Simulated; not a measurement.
# OsO2K2Cl4, PBE: a self-consistent calculation at fixed positions

Program: an electronic-structure code (development build), plane waves with its own PAW datasets. The cell is strained, with displaced atoms. It was generated, and needn't be a real material.

## Input

Lengths are in Å, energies in eV and positions fractional. Keys for the starting density, mixing and convergence are left out.

```yaml
crystal:
  lattice:
    - [-3.517962, 3.603179, 4.498683]
    - [3.39203, -3.495474, 4.31204]
    - [3.512136, 3.489648, -4.412642]
  atoms:
    - { symbol: Os, position: [0.991599, 0.970743, 0.969459] }
    - { symbol: O, position: [0.233985, 0.230264, 0.009577] }
    - { symbol: O, position: [0.809975, 0.786248, 0.008378] }
    - { symbol: K, position: [0.738292, 0.245814, 0.506406] }
    - { symbol: K, position: [0.232746, 0.765571, 0.521275] }
    - { symbol: Cl, position: [0.240406, 0.235765, 0.463407] }
    - { symbol: Cl, position: [0.213084, 0.756942, 0.994423] }
    - { symbol: Cl, position: [0.787439, 0.777102, 0.544125] }
    - { symbol: Cl, position: [0.763364, 0.241356, 0.013412] }
kpoints:
  mp_grid: { grid: [3, 4, 4], shift: [0.0, 0.5, 0.0] }
magnetization:
  spin_polarized: false
scf:
  occupations: { method: gaussian, width: 0.255 }
  lower_state_search: "off"
hamiltonian:
  pseudopotentials: { kind: paw }
  xc: pbe
basis:
  ecutwfc: 420
```

## Result

- Free energy: -19917.5348 eV per cell, -2213.0594 eV per atom (its zero depends on the PAW datasets)
- Energy extrapolated to zero smearing: -19917.5224 eV per cell
- Valence electrons: 74
- k-points at the start of the run: 24
- Spin: not polarised

Electrons near each atom are the smooth valence density's integral over a sphere (radii in Å: Os 1.40, O 0.95, K 1.40, Cl 1.28). The spheres may overlap, only waves up to 11 Å⁻¹ are summed, and the values aren't ionic charges.

| Atom | Electrons |
|---|---|
| Os 1 | 15.51 |
| O 2 | 5.41 |
| O 3 | 5.58 |
| K 4 | 7.80 |
| K 5 | 7.81 |
| Cl 6 | 6.25 |
| Cl 7 | 6.41 |
| Cl 8 | 6.47 |
| Cl 9 | 6.23 |

Long-wave Fourier components of the smooth valence density, as its integral over the cell times exp(-iG·r), in electrons:

| h k l | d, Å | Re | Im |
|---|---|---|---|
| 1 0 0 | 5.590 | 19.4 | 0.22 |
| 1 0 -1 | 5.510 | 17.0 | -2.06 |
| 0 1 -1 | 5.459 | 17.4 | -0.15 |
| 0 1 0 | 5.358 | 17.5 | 1.93 |
| 1 -1 0 | 4.949 | 9.72 | -5.58 |
| 0 0 1 | 4.943 | 9.67 | 2.95 |
| 1 1 -1 | 4.403 | 9.69 | -0.07 |
| 1 -1 1 | 3.546 | 14.8 | -0.08 |
| 1 -1 -1 | 3.451 | 13.6 | -1.66 |
| 2 0 -1 | 3.353 | 12.4 | 1.32 |
| 1 1 -2 | 3.294 | 11.8 | 3.29 |
| 1 1 0 | 3.282 | 12.1 | 6.12 |
| 0 2 -1 | 3.230 | 11.4 | 1.57 |
| 2 -1 0 | 3.004 | 9.01 | -2.06 |

This state isn't known to be the ground state.
